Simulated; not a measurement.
# GaCe3In, a composed functional: a self-consistent calculation at fixed positions

Program: an electronic-structure code (development build), plane waves with its own PAW datasets. The cell is a known structure type with other elements put in, at an estimated volume. It was generated, and needn't be a real material.

## Input

Lengths are in Å, energies in eV and positions fractional. Keys for the starting density, mixing and convergence are left out.

```yaml
crystal:
  lattice:
    - [5.233275, 0.0, 0.0]
    - [0.0, 5.233275, 0.0]
    - [0.0, 0.0, 5.233275]
  atoms:
    - { symbol: Ga, position: [0.5, 0.5, 0.5] }
    - { symbol: Ce, position: [0.5, 0.5, 0.0] }
    - { symbol: Ce, position: [0.0, 0.5, 0.5] }
    - { symbol: Ce, position: [0.5, 0.0, 0.5] }
    - { symbol: In, position: [0.0, 0.0, 0.0] }
kpoints:
  mp_grid: { grid: [4, 4, 4], shift: [0.0, 0.0, 0.0] }
magnetization:
  spin_polarized: false
scf:
  occupations: { method: fermi_dirac, width: 0.0282 }
  lower_state_search: "off"
hamiltonian:
  pseudopotentials: { kind: paw }
  xc: { exchange: { b88: 0.58, rpw86: 0.42 }, correlation: lda }
basis:
  ecutwfc: 420
```

## Result

- Free energy: -29560.3583 eV per cell, -5912.0717 eV per atom (its zero depends on the PAW datasets)
- Energy extrapolated to zero smearing: -29560.3308 eV per cell
- Valence electrons: 62
- k-points at the start of the run: 10
- Spin: not polarised

Electrons near each atom are the smooth valence density's integral over a sphere (radii in Å: Ga 1.40, Ce 1.40, In 1.40). The spheres may overlap, only waves up to 11 Å⁻¹ are summed, and the values aren't ionic charges.

| Atom | Electrons |
|---|---|
| Ga 1 | 12.98 |
| Ce 2 | 9.49 |
| Ce 3 | 9.49 |
| Ce 4 | 9.49 |
| In 5 | 11.42 |

Long-wave Fourier components of the smooth valence density, as its integral over the cell times exp(-iG·r), in electrons:

| h k l | d, Å | Re | Im |
|---|---|---|---|
| 0 0 1 | 5.233 | -9.28 | 0.00 |
| 0 1 0 | 5.233 | -9.28 | 0.00 |
| 1 0 0 | 5.233 | -9.28 | 0.00 |
| 0 1 1 | 3.700 | 13.1 | 0.00 |
| 0 1 -1 | 3.700 | 13.1 | 0.00 |
| 1 0 1 | 3.700 | 13.1 | 0.00 |
| 1 0 -1 | 3.700 | 13.1 | 0.00 |
| 1 1 0 | 3.700 | 13.1 | 0.00 |
| 1 -1 0 | 3.700 | 13.1 | 0.00 |
| 1 1 1 | 3.021 | 12.3 | 0.00 |
| 1 1 -1 | 3.021 | 12.3 | 0.00 |
| 1 -1 1 | 3.021 | 12.3 | 0.00 |
| 1 -1 -1 | 3.021 | 12.3 | 0.00 |
| 0 0 2 | 2.617 | 25.5 | 0.00 |

This state isn't known to be the ground state.
